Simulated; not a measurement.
# Th2Au4In2, PBE: a self-consistent calculation at fixed positions

Program: an electronic-structure code (development build), plane waves with its own PAW datasets. The cell is strained, with displaced atoms. It was generated, and needn't be a real material.

## Input

Lengths are in Å, energies in eV and positions fractional. Keys for the starting density, mixing and convergence are left out.

```yaml
crystal:
  lattice:
    - [-3.621979, -0.000217, 3.629499]
    - [3.627462, -0.002242, 3.634982]
    - [-0.002024, 7.263678, -0.002459]
  atoms:
    - { symbol: Th, position: [0.029166, 0.988391, 0.476471] }
    - { symbol: Th, position: [0.511722, 0.510277, 0.006108] }
    - { symbol: Au, position: [0.994552, 0.501145, 0.264545] }
    - { symbol: Au, position: [0.487256, 0.993612, 0.762642] }
    - { symbol: Au, position: [0.980538, 0.494632, 0.740839] }
    - { symbol: Au, position: [0.525847, 0.003126, 0.245443] }
    - { symbol: In, position: [0.971984, 0.978195, 0.024319] }
    - { symbol: In, position: [0.497441, 0.500046, 0.489195] }
kpoints:
  mp_grid: { grid: [4, 4, 3], shift: [0.0, 0.0, 0.0] }
magnetization:
  spin_polarized: false
scf:
  occupations: { method: fermi_dirac }
  lower_state_search: "off"
hamiltonian:
  pseudopotentials: { kind: paw }
  xc: pbe
basis:
  ecutwfc: 420
```

## Result

- Free energy: -90265.0410 eV per cell, -11283.1301 eV per atom (its zero depends on the PAW datasets)
- Energy extrapolated to zero smearing: -90264.9632 eV per cell
- Valence electrons: 126
- k-points at the start of the run: 26
- Spin: not polarised

Electrons near each atom are the smooth valence density's integral over a sphere (radii in Å: Th 1.40, Au 1.40, In 1.40). The spheres may overlap, only waves up to 11 Å⁻¹ are summed, and the values aren't ionic charges.

| Atom | Electrons |
|---|---|
| Th 1 | 8.51 |
| Th 2 | 8.49 |
| Au 3 | 17.93 |
| Au 4 | 17.82 |
| Au 5 | 17.81 |
| Au 6 | 17.94 |
| In 7 | 11.44 |
| In 8 | 11.41 |

Long-wave Fourier components of the smooth valence density, as its integral over the cell times exp(-iG·r), in electrons:

| h k l | d, Å | Re | Im |
|---|---|---|---|
| 0 0 1 | 7.264 | -0.72 | -4.34 |
| 0 1 0 | 5.135 | -0.10 | 2.43 |
| 1 0 0 | 5.128 | -0.14 | 4.60 |
| 0 1 -1 | 4.195 | 10.0 | 2.88 |
| 0 1 1 | 4.191 | 10.0 | -0.28 |
| 1 0 -1 | 4.189 | 0.21 | 4.92 |
| 1 0 1 | 4.189 | 4.89 | 1.63 |
| 1 1 0 | 3.632 | -26.2 | -0.18 |
| 0 0 2 | 3.632 | -26.5 | 2.00 |
| 1 -1 0 | 3.625 | -26.1 | -1.31 |
| 1 1 -1 | 3.250 | -5.62 | 4.82 |
| 1 1 1 | 3.248 | 5.75 | -0.27 |
| 1 -1 1 | 3.244 | 3.38 | -1.34 |
| 1 -1 -1 | 3.243 | -2.15 | 4.05 |

This state isn't known to be the ground state.
